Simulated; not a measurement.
# Ag2P2Eu2, PBE: a self-consistent calculation at fixed positions

Program: an electronic-structure code (development build), plane waves with its own PAW datasets. The cell matches entry 7209335 of the Crystallography Open Database, at 1.043 times its volume per atom.

## Input

Lengths are in Å, energies in eV and positions fractional. Keys for the starting density, mixing and convergence are left out.

```yaml
crystal:
  lattice:
    - [2.228745, 3.860298, 0.0]
    - [-2.228745, 3.860298, 0.0]
    - [0.0, 0.0, 8.171558]
  atoms:
    - { symbol: Ag, position: [0.3333, 0.3334, 0.75] }
    - { symbol: Ag, position: [0.6666, 0.6667, 0.25] }
    - { symbol: P, position: [0.3333, 0.3334, 0.25] }
    - { symbol: P, position: [0.6666, 0.6667, 0.75] }
    - { symbol: Eu, position: [0.0, 0.0, 0.0] }
    - { symbol: Eu, position: [0.0, 0.0, 0.5] }
kpoints:
  mp_grid: { grid: [5, 5, 3], shift: [0.0, 0.0, 0.5] }
magnetization:
  spin_polarized: false
scf:
  occupations: { method: fermi_dirac }
  lower_state_search: "off"
hamiltonian:
  pseudopotentials: { kind: paw }
  xc: pbe
basis:
  ecutwfc: 420
```

## Result

- Free energy: -34216.4901 eV per cell, -5702.7484 eV per atom (its zero depends on the PAW datasets)
- Energy extrapolated to zero smearing: -34215.5793 eV per cell
- Valence electrons: 82
- k-points at the start of the run: 18
- Spin: not polarised

Electrons near each atom are the smooth valence density's integral over a sphere (radii in Å: Ag 1.40, P 1.39, Eu 1.40). The spheres may overlap, only waves up to 11 Å⁻¹ are summed, and the values aren't ionic charges.

| Atom | Electrons |
|---|---|
| Ag 1 | 18.17 |
| Ag 2 | 18.17 |
| P 3 | 4.44 |
| P 4 | 4.44 |
| Eu 5 | 14.68 |
| Eu 6 | 14.68 |

Long-wave Fourier components of the smooth valence density, as its integral over the cell times exp(-iG·r), in electrons:

| h k l | d, Å | Re | Im |
|---|---|---|---|
| 0 0 2 | 4.086 | -11.9 | 0.00 |
| 1 0 0 | 3.860 | 5.81 | -0.01 |
| 0 1 0 | 3.860 | 5.81 | 0.01 |
| 1 1 0 | 3.860 | 5.82 | 0.00 |
| 1 0 1 | 3.490 | 19.9 | 0.01 |
| 1 0 -1 | 3.490 | -19.9 | -0.01 |
| 0 1 1 | 3.490 | 19.9 | -0.01 |
| 0 1 -1 | 3.490 | -19.9 | 0.01 |
| 1 1 1 | 3.490 | -19.9 | 0.00 |
| 1 1 -1 | 3.490 | 19.9 | 0.00 |
| 0 1 2 | 2.806 | 31.6 | 0.00 |
| 0 1 -2 | 2.806 | 31.6 | 0.00 |
| 1 0 2 | 2.806 | 31.6 | 0.00 |
| 1 0 -2 | 2.806 | 31.6 | 0.00 |

This state isn't known to be the ground state.
